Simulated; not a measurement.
# Pt4Sb8, revPBE: a self-consistent calculation at fixed positions

Program: an electronic-structure code (development build), plane waves with its own PAW datasets. The cell matches entry 5910023 of the Crystallography Open Database, at 1.045 times its volume per atom.

## Input

Lengths are in Å, energies in eV and positions fractional. Keys for the starting density, mixing and convergence are left out.

```yaml
crystal:
  lattice:
    - [6.51517642, 0.0, 0.0]
    - [0.0, 6.51517642, 0.0]
    - [0.0, 0.0, 6.51517642]
  atoms:
    - { symbol: Pt, position: [0.0, 0.0, 0.0] }
    - { symbol: Pt, position: [0.5, 0.0, 0.5] }
    - { symbol: Pt, position: [0.5, 0.5, 0.0] }
    - { symbol: Pt, position: [0.0, 0.5, 0.5] }
    - { symbol: Sb, position: [0.38, 0.38, 0.38] }
    - { symbol: Sb, position: [0.12, 0.62, 0.88] }
    - { symbol: Sb, position: [0.88, 0.12, 0.62] }
    - { symbol: Sb, position: [0.62, 0.88, 0.12] }
    - { symbol: Sb, position: [0.62, 0.62, 0.62] }
    - { symbol: Sb, position: [0.88, 0.38, 0.12] }
    - { symbol: Sb, position: [0.12, 0.88, 0.38] }
    - { symbol: Sb, position: [0.38, 0.12, 0.88] }
kpoints:
  mp_grid: { grid: [3, 3, 3], shift: [0.0, 0.0, 0.0] }
magnetization:
  spin_polarized: false
scf:
  occupations: { method: fermi_dirac }
  lower_state_search: "off"
hamiltonian:
  pseudopotentials: { kind: paw }
  xc: revpbe
basis:
  ecutwfc: 420
```

## Result

- Free energy: -102061.7223 eV per cell, -8505.1435 eV per atom (its zero depends on the PAW datasets)
- Energy extrapolated to zero smearing: -102061.6722 eV per cell
- Valence electrons: 192
- k-points at the start of the run: 4
- Spin: not polarised

Electrons near each atom are the smooth valence density's integral over a sphere (radii in Å: Pt 1.40, Sb 1.40). The spheres may overlap, only waves up to 11 Å⁻¹ are summed, and the values aren't ionic charges.

| Atom | Electrons |
|---|---|
| Pt 1 | 17.10 |
| Pt 2 | 17.10 |
| Pt 3 | 17.10 |
| Pt 4 | 17.10 |
| Sb 5 | 13.19 |
| Sb 6 | 13.19 |
| Sb 7 | 13.19 |
| Sb 8 | 13.19 |
| Sb 9 | 13.19 |
| Sb 10 | 13.19 |
| Sb 11 | 13.19 |
| Sb 12 | 13.19 |

Long-wave Fourier components of the smooth valence density, as its integral over the cell times exp(-iG·r), in electrons:

| h k l | d, Å | Re | Im |
|---|---|---|---|
| 1 1 1 | 3.761 | 19.4 | 0.00 |
| 1 1 -1 | 3.761 | 19.4 | 0.00 |
| 1 -1 1 | 3.761 | 19.4 | 0.00 |
| 1 -1 -1 | 3.761 | 19.4 | 0.00 |
| 0 0 2 | 3.258 | 51.5 | 0.00 |
| 0 2 0 | 3.258 | 51.5 | 0.00 |
| 2 0 0 | 3.258 | 51.5 | 0.00 |
| 0 2 1 | 2.914 | 47.1 | 0.00 |
| 0 2 -1 | 2.914 | -47.1 | 0.00 |
| 1 0 2 | 2.914 | 47.1 | 0.00 |
| 1 0 -2 | 2.914 | -47.1 | 0.00 |
| 2 1 0 | 2.914 | 47.1 | 0.00 |
| 2 -1 0 | 2.914 | -47.1 | 0.00 |
| 1 1 2 | 2.660 | -31.7 | 0.00 |

This state isn't known to be the ground state.
